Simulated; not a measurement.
# Au8, r2SCAN: a self-consistent calculation at fixed positions

Program: an electronic-structure code (development build), plane waves with its own PAW datasets. The cell is a known structure type with other elements put in, then strained and with its atoms displaced. It was generated, and needn't be a real material.

## Input

Lengths are in Å, energies in eV and positions fractional. Keys for the starting density, mixing and convergence are left out.

```yaml
crystal:
  lattice:
    - [4.281408, -0.023808, 0.016313]
    - [-0.024634, 4.605094, 0.005121]
    - [0.023014, 0.006982, 6.137122]
  atoms:
    - { symbol: Au, position: [0.242862, 0.216614, 0.041921] }
    - { symbol: Au, position: [0.270494, 0.30372, 0.540241] }
    - { symbol: Au, position: [0.745421, 0.789075, 0.965313] }
    - { symbol: Au, position: [0.747544, 0.707191, 0.461206] }
    - { symbol: Au, position: [0.245208, 0.823707, 0.325348] }
    - { symbol: Au, position: [0.247989, 0.662471, 0.815593] }
    - { symbol: Au, position: [0.754906, 0.154825, 0.683632] }
    - { symbol: Au, position: [0.757522, 0.331312, 0.178239] }
kpoints:
  mp_grid: { grid: [4, 4, 3], shift: [0.5, 0.5, 0.5] }
magnetization:
  spin_polarized: false
scf:
  occupations: { method: methfessel_paxton, width: 0.0257 }
  lower_state_search: "off"
hamiltonian:
  pseudopotentials: { kind: paw }
  xc: r2scan
basis:
  ecutwfc: 500
```

## Result

- Free energy: -105298.5357 eV per cell, -13162.3170 eV per atom (its zero depends on the PAW datasets)
- Energy extrapolated to zero smearing: -105298.5358 eV per cell
- Valence electrons: 152
- k-points at the start of the run: 24
- Spin: not polarised

Electrons near each atom are the smooth valence density's integral over a sphere (radii in Å: Au 1.40). The spheres may overlap, only waves up to 11 Å⁻¹ are summed, and the values aren't ionic charges.

| Atom | Electrons |
|---|---|
| Au 1 | 18.50 |
| Au 2 | 18.49 |
| Au 3 | 18.49 |
| Au 4 | 18.54 |
| Au 5 | 18.44 |
| Au 6 | 18.48 |
| Au 7 | 18.44 |
| Au 8 | 18.50 |

Long-wave Fourier components of the smooth valence density, as its integral over the cell times exp(-iG·r), in electrons:

| h k l | d, Å | Re | Im |
|---|---|---|---|
| 0 0 1 | 6.137 | -0.35 | 0.09 |
| 0 1 0 | 4.605 | -2.25 | 0.93 |
| 1 0 0 | 4.281 | -0.10 | 0.11 |
| 0 1 1 | 3.687 | 2.04 | -1.00 |
| 0 1 -1 | 3.679 | 2.31 | -2.57 |
| 1 0 1 | 3.524 | 2.37 | 0.15 |
| 1 0 -1 | 3.499 | 1.71 | 2.15 |
| 1 -1 0 | 3.153 | 5.56 | 2.97 |
| 1 1 0 | 3.119 | -4.29 | 3.08 |
| 0 0 2 | 3.068 | 11.6 | -0.91 |
| 1 -1 1 | 2.809 | -22.6 | 1.79 |
| 1 -1 -1 | 2.800 | 22.6 | 1.23 |
| 1 1 1 | 2.788 | -24.8 | -2.37 |
| 1 1 -1 | 2.772 | 21.6 | -2.88 |

This state isn't known to be the ground state.
